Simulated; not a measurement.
# Nb2MnBa3O9, a composed functional: a self-consistent calculation at fixed positions

Program: an electronic-structure code (development build), plane waves with its own PAW datasets. The cell is disordered. It was generated, and needn't be a real material.

## Input

Lengths are in Å, energies in eV and positions fractional. Keys for the starting density, mixing and convergence are left out.

```yaml
crystal:
  lattice:
    - [5.707018, 0.974759, 0.625327]
    - [0.32007, 6.630343, -0.132671]
    - [0.661563, -0.076825, 6.125158]
  atoms:
    - { symbol: Nb, position: [0.560474, 0.853186, 0.497165] }
    - { symbol: Nb, position: [0.531409, 0.448613, 0.684143] }
    - { symbol: Mn, position: [0.645027, 0.031261, 0.101831] }
    - { symbol: Ba, position: [0.036889, 0.768771, 0.686646] }
    - { symbol: Ba, position: [0.089532, 0.254831, 0.636942] }
    - { symbol: Ba, position: [0.135649, 0.487411, 0.137998] }
    - { symbol: O, position: [0.753621, 0.32546, 0.337139] }
    - { symbol: O, position: [0.588625, 0.362963, 0.141204] }
    - { symbol: O, position: [0.534485, 0.191939, 0.423761] }
    - { symbol: O, position: [0.491483, 0.092151, 0.818405] }
    - { symbol: O, position: [0.412047, 0.72383, 0.222949] }
    - { symbol: O, position: [0.637755, 0.685953, 0.893837] }
    - { symbol: O, position: [0.219277, 0.072748, 0.972888] }
    - { symbol: O, position: [0.982433, 0.117179, 0.25435] }
    - { symbol: O, position: [0.668618, 0.564905, 0.254312] }
kpoints:
  mp_grid: { grid: [3, 3, 3], shift: [0.5, 0.5, 0.0] }
magnetization:
  spin_polarized: false
scf:
  occupations: { method: methfessel_paxton, width: 0.0587 }
  lower_state_search: "off"
hamiltonian:
  pseudopotentials: { kind: paw }
  xc: { exchange: r2scan, correlation: pbe }
basis:
  ecutwfc: 500
```

## Result

- Free energy: -36012.2851 eV per cell, -2400.8190 eV per atom (its zero depends on the PAW datasets)
- Energy extrapolated to zero smearing: -36012.2852 eV per cell
- Valence electrons: 125
- k-points at the start of the run: 14
- Spin: not polarised

Electrons near each atom are the smooth valence density's integral over a sphere (radii in Å: Nb 1.40, Mn 1.40, Ba 1.40, O 0.95). The spheres may overlap, only waves up to 11 Å⁻¹ are summed, and the values aren't ionic charges.

| Atom | Electrons |
|---|---|
| Nb 1 | 11.18 |
| Nb 2 | 11.19 |
| Mn 3 | 14.14 |
| Ba 4 | 7.54 |
| Ba 5 | 7.53 |
| Ba 6 | 7.47 |
| O 7 | 5.62 |
| O 8 | 5.59 |
| O 9 | 5.68 |
| O 10 | 5.56 |
| O 11 | 5.52 |
| O 12 | 5.52 |
| O 13 | 5.46 |
| O 14 | 5.47 |
| O 15 | 5.59 |

Long-wave Fourier components of the smooth valence density, as its integral over the cell times exp(-iG·r), in electrons:

| h k l | d, Å | Re | Im |
|---|---|---|---|
| 0 1 0 | 6.470 | 4.18 | -8.79 |
| 0 0 1 | 6.007 | 1.47 | -10.4 |
| 1 0 0 | 5.550 | -30.7 | 16.2 |
| 1 1 0 | 4.771 | -1.22 | -2.87 |
| 1 0 1 | 4.616 | 13.0 | 1.92 |
| 0 1 -1 | 4.577 | 11.4 | 0.14 |
| 0 1 1 | 4.246 | 0.45 | -3.24 |
| 1 1 1 | 4.008 | -6.51 | -1.30 |
| 1 -1 0 | 3.813 | -1.88 | 3.67 |
| 1 0 -1 | 3.691 | -11.9 | -3.24 |
| 1 -1 1 | 3.549 | 11.1 | 13.6 |
| 1 1 -1 | 3.513 | -2.25 | 12.2 |
| 0 2 0 | 3.235 | 3.73 | -6.54 |
| 1 2 0 | 3.113 | -9.86 | 0.94 |

This state isn't known to be the ground state.
